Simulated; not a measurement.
# La4Al4O12, r2SCAN: a self-consistent calculation at fixed positions

Program: an electronic-structure code (development build), plane waves with its own PAW datasets. The cell is a slab in vacuum. It was generated, and needn't be a real material.

## Input

Lengths are in Å, energies in eV and positions fractional. Keys for the starting density, mixing and convergence are left out.

```yaml
crystal:
  lattice:
    - [3.728739, 0.0, 0.0]
    - [0.206451, -3.74578, 0.0]
    - [0.0, 0.0, 29.774411]
  atoms:
    - { symbol: La, position: [0.011477, 0.036382, 0.34870435] }
    - { symbol: La, position: [0.976638, 0.023292, 0.47130255] }
    - { symbol: La, position: [0.014954, 0.056129, 0.59499173] }
    - { symbol: La, position: [0.026945, 0.061325, 0.713619] }
    - { symbol: Al, position: [0.535994, 0.490743, 0.28954829] }
    - { symbol: Al, position: [0.475721, 0.517105, 0.41109629] }
    - { symbol: Al, position: [0.54385, 0.526743, 0.53202881] }
    - { symbol: Al, position: [0.521291, 0.593723, 0.65669218] }
    - { symbol: O, position: [0.50744, 0.992903, 0.28548004] }
    - { symbol: O, position: [0.496221, 0.025722, 0.40874376] }
    - { symbol: O, position: [0.504038, 0.038753, 0.53315965] }
    - { symbol: O, position: [0.516591, 0.069529, 0.65385488] }
    - { symbol: O, position: [0.9898, 0.501854, 0.28583598] }
    - { symbol: O, position: [0.982892, 0.517849, 0.40481362] }
    - { symbol: O, position: [0.993395, 0.517287, 0.53686826] }
    - { symbol: O, position: [0.044577, 0.544987, 0.65286956] }
    - { symbol: O, position: [0.49833, 0.472027, 0.34759112] }
    - { symbol: O, position: [0.459278, 0.530255, 0.47016243] }
    - { symbol: O, position: [0.513253, 0.54178, 0.59441982] }
    - { symbol: O, position: [0.493826, 0.588871, 0.71451996] }
kpoints:
  mp_grid: { grid: [5, 5, 1], shift: [0.0, 0.5, 0.0] }
magnetization:
  spin_polarized: false
scf:
  occupations: { method: fermi_dirac, width: 0.1051 }
  lower_state_search: "off"
hamiltonian:
  pseudopotentials: { kind: paw }
  xc: r2scan
efield:
  axis: 3
  dipole_correction: true
basis:
  ecutwfc: 500
```

## Result

- Free energy: -34077.1304 eV per cell, -1703.8565 eV per atom (its zero depends on the PAW datasets)
- Energy extrapolated to zero smearing: -34077.0799 eV per cell
- Valence electrons: 128
- k-points at the start of the run: 13
- Spin: not polarised

Electrons near each atom are the smooth valence density's integral over a sphere (radii in Å: La 1.40, Al 1.40, O 0.95). The spheres may overlap, only waves up to 11 Å⁻¹ are summed, and the values aren't ionic charges.

| Atom | Electrons |
|---|---|
| La 1 | 8.28 |
| La 2 | 8.22 |
| La 3 | 8.27 |
| La 4 | 8.21 |
| Al 5 | 4.32 |
| Al 6 | 4.58 |
| Al 7 | 4.66 |
| Al 8 | 4.90 |
| O 9 | 5.73 |
| O 10 | 5.89 |
| O 11 | 5.88 |
| O 12 | 5.90 |
| O 13 | 5.77 |
| O 14 | 5.89 |
| O 15 | 5.92 |
| O 16 | 5.90 |
| O 17 | 5.94 |
| O 18 | 5.92 |
| O 19 | 5.90 |
| O 20 | 5.81 |

Long-wave Fourier components of the smooth valence density, as its integral over the cell times exp(-iG·r), in electrons:

| h k l | d, Å | Re | Im |
|---|---|---|---|
| 0 0 1 | 29.774 | -82.9 | 1.80 |
| 0 0 2 | 14.887 | 2.00 | -1.00 |
| 0 0 3 | 9.925 | 29.0 | -0.23 |
| 0 0 4 | 7.444 | -4.74 | -0.16 |
| 0 0 5 | 5.955 | -14.9 | 0.91 |
| 0 0 6 | 4.962 | 2.39 | -0.97 |
| 0 0 7 | 4.253 | 11.5 | 1.24 |
| 0 1 0 | 3.746 | -2.21 | -2.52 |
| 1 0 0 | 3.723 | -2.30 | -1.21 |
| 0 0 8 | 3.722 | -2.34 | -1.87 |
| 0 1 1 | 3.716 | -0.05 | 2.78 |
| 0 1 -1 | 3.716 | 3.29 | 1.50 |
| 1 0 1 | 3.694 | 3.58 | 0.64 |
| 1 0 -1 | 3.694 | -0.56 | 0.34 |

This state isn't known to be the ground state.
